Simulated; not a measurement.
# Mn4Sn4O12, PBE +U: a self-consistent calculation at fixed positions

Program: an electronic-structure code (development build), plane waves with its own PAW datasets. The cell matches entry 1004021 of the Crystallography Open Database, at 0.988 times its volume per atom.

## Input

Lengths are in Å, energies in eV and positions fractional. Keys for the starting density, mixing and convergence are left out.

```yaml
crystal:
  lattice:
    - [8.94329069, 4.72024882, 0.0]
    - [6.45195696, 6.42291221, 4.40245989]
    - [8.94329069, 1.70266339, 4.40245989]
  atoms:
    - { symbol: Mn, position: [0.18085, 0.18085, 0.18085] }
    - { symbol: Mn, position: [0.68085, 0.68085, 0.68085] }
    - { symbol: Mn, position: [0.31915, 0.31915, 0.31915] }
    - { symbol: Mn, position: [0.81915, 0.81915, 0.81915] }
    - { symbol: Sn, position: [0.0756, 0.0756, 0.0756] }
    - { symbol: Sn, position: [0.5756, 0.5756, 0.5756] }
    - { symbol: Sn, position: [0.4244, 0.4244, 0.4244] }
    - { symbol: Sn, position: [0.9244, 0.9244, 0.9244] }
    - { symbol: O, position: [0.145, 0.815, 0.412] }
    - { symbol: O, position: [0.645, 0.315, 0.912] }
    - { symbol: O, position: [0.412, 0.145, 0.815] }
    - { symbol: O, position: [0.912, 0.645, 0.315] }
    - { symbol: O, position: [0.315, 0.912, 0.645] }
    - { symbol: O, position: [0.815, 0.412, 0.145] }
    - { symbol: O, position: [0.355, 0.685, 0.088] }
    - { symbol: O, position: [0.855, 0.185, 0.588] }
    - { symbol: O, position: [0.088, 0.355, 0.685] }
    - { symbol: O, position: [0.588, 0.855, 0.185] }
    - { symbol: O, position: [0.185, 0.588, 0.855] }
    - { symbol: O, position: [0.685, 0.088, 0.355] }
kpoints:
  mp_grid: { grid: [4, 4, 4], shift: [0.0, 0.0, 0.0] }
magnetization:
  spin_polarized: true
scf:
  occupations: { method: tetrahedron }
hamiltonian:
  pseudopotentials: { kind: paw }
  xc: pbe
  hubbard:
    projectors: atomic
    sites: [{ species: Mn, l: d, u: 2.15, j: 0.86 }]
basis:
  ecutwfc: 420
```

## Result

- Free energy: -46499.8253 eV per cell, -2324.9913 eV per atom (its zero depends on the PAW datasets)
- Valence electrons: 188
- k-points at the start of the run: 36 (the crystal's symmetry wasn't imposed)
- Spin: collinear
- Total spin moment of the cell: about 0.0 μB

Electrons near each atom are the smooth valence density's integral over a sphere (radii in Å: Mn 1.40, Sn 1.40, O 0.95). The spheres may overlap, only waves up to 11 Å⁻¹ are summed, and the values aren't ionic charges. The spin moments are the program's own, from other spheres that don't overlap.

| Atom | Electrons | Spin moment, μB |
|---|---|---|
| Mn 1 | 14.13 | 4.11 |
| Mn 2 | 14.13 | 4.11 |
| Mn 3 | 14.13 | -4.11 |
| Mn 4 | 14.13 | -4.11 |
| Sn 5 | 12.77 | 0.00 |
| Sn 6 | 12.77 | 0.00 |
| Sn 7 | 12.77 | 0.00 |
| Sn 8 | 12.77 | 0.00 |
| O 9 | 5.74 | -0.01 |
| O 10 | 5.74 | -0.01 |
| O 11 | 5.74 | -0.01 |
| O 12 | 5.74 | -0.01 |
| O 13 | 5.74 | -0.01 |
| O 14 | 5.74 | -0.01 |
| O 15 | 5.74 | 0.01 |
| O 16 | 5.74 | 0.01 |
| O 17 | 5.74 | 0.01 |
| O 18 | 5.74 | 0.01 |
| O 19 | 5.74 | 0.01 |
| O 20 | 5.74 | 0.01 |

Long-wave Fourier components of the smooth valence density, as its integral over the cell times exp(-iG·r), in electrons:

| h k l | d, Å | Re | Im |
|---|---|---|---|
| 2 2 2 | 4.816 | -0.38 | 0.00 |
| 1 1 0 | 4.402 | -3.85 | 0.00 |
| 1 0 1 | 4.402 | -3.85 | 0.00 |
| 0 1 1 | 4.402 | -3.85 | 0.00 |
| 1 2 1 | 3.893 | -28.4 | 0.00 |
| 1 1 2 | 3.893 | -28.4 | 0.00 |
| 2 1 1 | 3.893 | -28.4 | 0.00 |
| 3 3 2 | 2.846 | -55.5 | 0.00 |
| 3 2 3 | 2.846 | -55.5 | 0.00 |
| 2 3 3 | 2.846 | -55.5 | 0.00 |
| 0 1 -1 | 2.669 | 44.2 | 0.00 |
| 1 0 -1 | 2.669 | 44.2 | 0.00 |
| 1 -1 0 | 2.669 | 44.2 | 0.00 |
| 3 4 3 | 2.450 | 11.8 | 0.00 |

This state isn't known to be the ground state.
